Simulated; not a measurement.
# O6La2V2, PBE: a self-consistent calculation at fixed positions

Program: an electronic-structure code (development build), plane waves with its own PAW datasets. The cell matches entry 4124856 of the Crystallography Open Database, at 1.020 times its volume per atom.

## Input

Lengths are in Å, energies in eV and positions fractional. Keys for the starting density, mixing and convergence are left out.

```yaml
crystal:
  lattice:
    - [3.935851, 0.0, 0.0]
    - [0.0, 3.935851, 0.0]
    - [0.0, 0.0, 7.871702]
  atoms:
    - { symbol: O, position: [0.5, 0.5, 0.0] }
    - { symbol: O, position: [0.5, 0.5, 0.5] }
    - { symbol: O, position: [0.0, 0.5, 0.25] }
    - { symbol: O, position: [0.0, 0.5, 0.75] }
    - { symbol: O, position: [0.5, 0.0, 0.25] }
    - { symbol: O, position: [0.5, 0.0, 0.75] }
    - { symbol: La, position: [0.0, 0.0, 0.0] }
    - { symbol: La, position: [0.0, 0.0, 0.5] }
    - { symbol: V, position: [0.5, 0.5, 0.25], spin: 2.0 }
    - { symbol: V, position: [0.5, 0.5, 0.75], spin: -2.0 }
kpoints:
  mp_grid: { grid: [5, 5, 3], shift: [0.5, 0.5, 0.0] }
magnetization:
  spin_polarized: true
  magnetic_field: 53.88
scf:
  occupations: { method: fermi_dirac }
hamiltonian:
  pseudopotentials: { kind: paw }
  xc: pbe
basis:
  ecutwfc: 420
```

## Result

- Free energy: -21743.5562 eV per cell, -2174.3556 eV per atom (its zero depends on the PAW datasets)
- Energy extrapolated to zero smearing: -21743.4723 eV per cell
- Valence electrons: 84
- k-points at the start of the run: 12
- Spin: collinear
- Total spin moment of the cell: about 0.0 μB

Electrons near each atom are the smooth valence density's integral over a sphere (radii in Å: O 0.95, La 1.40, V 1.40). The spheres may overlap, only waves up to 11 Å⁻¹ are summed, and the values aren't ionic charges. The spin moments are the program's own, from other spheres that don't overlap.

| Atom | Electrons | Spin moment, μB |
|---|---|---|
| O 1 | 5.72 | 0.00 |
| O 2 | 5.72 | 0.00 |
| O 3 | 5.72 | 0.00 |
| O 4 | 5.72 | 0.01 |
| O 5 | 5.72 | 0.00 |
| O 6 | 5.72 | 0.01 |
| La 7 | 8.10 | 0.00 |
| La 8 | 8.10 | 0.00 |
| V 9 | 13.22 | 1.23 |
| V 10 | 13.22 | -1.22 |

Long-wave Fourier components of the smooth valence density, as the integral over the cell of the density times exp(-iG·r), in electrons:

| h k l | d, Å | Re | Im |
|---|---|---|---|
| 0 0 2 | 3.936 | -18.1 | 0.00 |
| 0 1 0 | 3.936 | -18.1 | 0.00 |
| 1 0 0 | 3.936 | -18.1 | 0.00 |
| 0 1 2 | 2.783 | 14.1 | 0.00 |
| 0 1 -2 | 2.783 | 14.1 | 0.00 |
| 1 0 2 | 2.783 | 14.1 | 0.00 |
| 1 0 -2 | 2.783 | 14.1 | 0.00 |
| 1 1 0 | 2.783 | 14.1 | 0.00 |
| 1 -1 0 | 2.783 | 14.1 | 0.00 |
| 1 1 2 | 2.272 | 12.6 | 0.00 |
| 1 1 -2 | 2.272 | 12.6 | 0.00 |
| 1 -1 2 | 2.272 | 12.6 | 0.00 |
| 1 -1 -2 | 2.272 | 12.6 | 0.00 |
| 0 0 4 | 1.968 | 31.5 | 0.00 |

This state isn't known to be the ground state.
